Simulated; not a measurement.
# IrNb, PBE: a self-consistent calculation at fixed positions

Program: an electronic-structure code (development build), plane waves with its own PAW datasets. The cell is a known structure type with other elements put in, then strained and with its atoms displaced. It was generated, and needn't be a real material.

## Input

Lengths are in Å, energies in eV and positions fractional. Keys for the starting density, mixing and convergence are left out.

```yaml
crystal:
  lattice:
    - [3.233987, 0.028823, -0.007485]
    - [0.028823, 3.21603, 0.002948]
    - [-0.007485, 0.002948, 3.204156]
  atoms:
    - { symbol: Ir, position: [0.583495, 0.531535, 0.561617] }
    - { symbol: Nb, position: [0.062822, 0.988763, 0.035349] }
kpoints:
  mp_grid: { grid: [6, 6, 6], shift: [0.0, 0.0, 0.5] }
magnetization:
  spin_polarized: false
scf:
  occupations: { method: fermi_dirac }
  lower_state_search: "off"
hamiltonian:
  pseudopotentials: { kind: paw }
  xc: pbe
basis:
  ecutwfc: 420
```

## Result

- Free energy: -16488.0434 eV per cell, -8244.0217 eV per atom (its zero depends on the PAW datasets)
- Energy extrapolated to zero smearing: -16487.9926 eV per cell
- Valence electrons: 30
- k-points at the start of the run: 108
- Spin: not polarised

Electrons near each atom are the smooth valence density's integral over a sphere (radii in Å: Ir 1.40, Nb 1.40). The spheres may overlap, only waves up to 11 Å⁻¹ are summed, and the values aren't ionic charges.

| Atom | Electrons |
|---|---|
| Ir 1 | 16.09 |
| Nb 2 | 11.42 |

Long-wave Fourier components of the smooth valence density, as its integral over the cell times exp(-iG·r), in electrons:

| h k l | d, Å | Re | Im |
|---|---|---|---|
| 1 0 0 | 3.234 | -2.47 | 2.55 |
| 0 1 0 | 3.216 | -3.15 | 2.66 |
| 0 0 1 | 3.204 | -2.73 | 2.44 |
| 1 1 0 | 2.301 | 9.80 | -6.22 |
| 1 0 -1 | 2.281 | 11.6 | -1.77 |
| 0 1 1 | 2.272 | 10.4 | -4.57 |
| 1 0 1 | 2.271 | 8.04 | -8.21 |
| 0 1 -1 | 2.268 | 11.3 | 2.64 |
| 1 -1 0 | 2.260 | 10.7 | -4.27 |
| 1 1 -1 | 1.871 | -1.43 | 1.29 |
| 1 1 1 | 1.867 | 0.57 | 2.71 |
| 1 -1 -1 | 1.851 | -1.74 | -1.05 |
| 1 -1 1 | 1.843 | -1.19 | 1.14 |
| 2 0 0 | 1.617 | 3.35 | -4.68 |

This state isn't known to be the ground state.
